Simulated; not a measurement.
# BaCrY2O5, r2SCAN: a self-consistent calculation at fixed positions

Program: an electronic-structure code (development build), plane waves with its own PAW datasets. The cell is a known structure type with other elements put in, at an estimated volume. It was generated, and needn't be a real material.

## Input

Lengths are in Å, energies in eV and positions fractional. Keys for the starting density, mixing and convergence are left out.

```yaml
crystal:
  lattice:
    - [0.0, 5.84376845, 0.0]
    - [3.81351155, 0.0, 0.0]
    - [1.90675578, 2.92188422, -5.73735352]
  atoms:
    - { symbol: Ba, position: [0.0, 0.0, 0.0] }
    - { symbol: Cr, position: [0.5, 0.5, 0.0] }
    - { symbol: "Y", position: [0.7025, 0.2025, 0.595] }
    - { symbol: "Y", position: [0.2975, 0.7975, 0.405] }
    - { symbol: O, position: [0.111, 0.3512, 0.2976] }
    - { symbol: O, position: [0.5914, 0.3512, 0.2976] }
    - { symbol: O, position: [0.889, 0.6488, 0.7024] }
    - { symbol: O, position: [0.4086, 0.6488, 0.7024] }
    - { symbol: O, position: [0.5, 0.0, 0.0] }
kpoints:
  mp_grid: { grid: [4, 5, 3], shift: [0.5, 0.5, 0.0] }
magnetization:
  spin_polarized: false
scf:
  occupations: { method: fermi_dirac }
  lower_state_search: "off"
hamiltonian:
  pseudopotentials: { kind: paw }
  xc: r2scan
basis:
  ecutwfc: 500
```

## Result

- Free energy: -19923.5919 eV per cell, -2213.7324 eV per atom (its zero depends on the PAW datasets)
- Energy extrapolated to zero smearing: -19923.5414 eV per cell
- Valence electrons: 76
- k-points at the start of the run: 30
- Spin: not polarised

Electrons near each atom are the smooth valence density's integral over a sphere (radii in Å: Ba 1.40, Cr 1.40, Y 1.40, O 0.95). The spheres may overlap, only waves up to 11 Å⁻¹ are summed, and the values aren't ionic charges.

| Atom | Electrons |
|---|---|
| Ba 1 | 7.36 |
| Cr 2 | 13.89 |
| Y 3 | 8.95 |
| Y 4 | 8.95 |
| O 5 | 5.69 |
| O 6 | 5.69 |
| O 7 | 5.69 |
| O 8 | 5.69 |
| O 9 | 5.83 |

Long-wave Fourier components of the smooth valence density, as its integral over the cell times exp(-iG·r), in electrons:

| h k l | d, Å | Re | Im |
|---|---|---|---|
| 0 0 1 | 5.737 | 4.20 | 0.00 |
| 1 0 1 | 5.207 | -16.5 | 0.00 |
| 1 0 0 | 5.207 | -16.5 | 0.00 |
| 0 1 0 | 3.619 | -9.18 | 0.00 |
| 0 1 1 | 3.619 | -9.18 | 0.00 |
| 1 0 2 | 3.200 | -0.67 | 0.00 |
| 1 0 -1 | 3.200 | -0.67 | 0.00 |
| 1 -1 0 | 3.194 | -1.35 | 0.00 |
| 1 1 1 | 3.194 | -1.35 | 0.00 |
| 2 0 1 | 2.922 | 9.22 | 0.00 |
| 0 0 2 | 2.869 | 5.69 | 0.00 |
| 1 1 2 | 2.791 | 15.3 | 0.00 |
| 1 -1 1 | 2.791 | 15.3 | 0.00 |
| 1 -1 -1 | 2.791 | 15.3 | 0.00 |

This state isn't known to be the ground state.
